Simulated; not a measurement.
# La2AgIn, a composed functional: a self-consistent calculation at fixed positions

Program: an electronic-structure code (development build), plane waves with its own PAW datasets. The cell is a known structure type with other elements put in, then strained and with its atoms displaced. It was generated, and needn't be a real material.

## Input

Lengths are in Å, energies in eV and positions fractional. Keys for the starting density, mixing and convergence are left out.

```yaml
crystal:
  lattice:
    - [0.065038, 3.915074, 3.907885]
    - [3.877067, 0.113554, 3.859369]
    - [3.976855, 3.966346, 0.013766]
  atoms:
    - { symbol: La, position: [0.256176, 0.253446, 0.232406] }
    - { symbol: Ag, position: [0.743272, 0.766573, 0.73415] }
    - { symbol: In, position: [0.004467, 0.019297, 0.990944] }
    - { symbol: La, position: [0.508487, 0.480569, 0.505726] }
kpoints:
  mp_grid: { grid: [2, 3, 2], shift: [0, 0, 0] }
magnetization:
  spin_polarized: false
scf:
  occupations: { method: fermi_dirac }
hamiltonian:
  pseudopotentials: { kind: paw }
  xc:
    exchange: pbe
    correlation: pbe
    exx: { coeff: 0.229, omega: 0.337 }
basis:
  ecutwfc: 420
```

## Result

The hybrid ran on the mesh above. Its free energy and density were then corrected to a 4×4×4 mesh, by adding the change that a PBE run showed between the two meshes.

- Free energy: -25703.6322 eV per cell, -6425.9081 eV per atom (its zero depends on the PAW datasets)
- Valence electrons: 54
- k-points at the start of the run: 8
- Spin: not polarised

Electrons near each atom are the smooth valence density's integral over a sphere (radii in Å: La 1.40, Ag 1.40, In 1.40). The spheres may overlap, only waves up to 11 Å⁻¹ are summed, and the values aren't ionic charges.

| Atom | Electrons |
|---|---|
| La 1 | 8.29 |
| Ag 2 | 17.97 |
| In 3 | 11.41 |
| La 4 | 8.24 |

Long-wave Fourier components of the smooth valence density, as its integral over the cell times exp(-iG·r), in electrons:

| h k l | d, Å | Re | Im |
|---|---|---|---|
| 1 1 1 | 4.559 | 3.55 | -10.2 |
| 0 0 1 | 4.538 | 2.52 | 9.86 |
| 1 0 0 | 4.459 | 2.46 | 9.14 |
| 0 1 0 | 4.385 | 4.87 | 6.99 |
| 0 1 1 | 3.892 | -5.61 | -0.54 |
| 1 0 1 | 3.881 | -5.45 | -2.76 |
| 1 1 0 | 3.876 | -5.68 | 0.30 |
| 1 1 2 | 2.808 | 25.8 | 1.93 |
| 2 1 1 | 2.765 | 25.5 | 0.08 |
| 1 0 -1 | 2.759 | 25.4 | -1.82 |
| 1 2 1 | 2.733 | 25.0 | -1.65 |
| 0 1 -1 | 2.720 | 24.7 | -3.50 |
| 1 -1 0 | 2.692 | 24.6 | 1.71 |
| 2 1 2 | 2.377 | 1.89 | 7.46 |

This state isn't known to be the ground state.
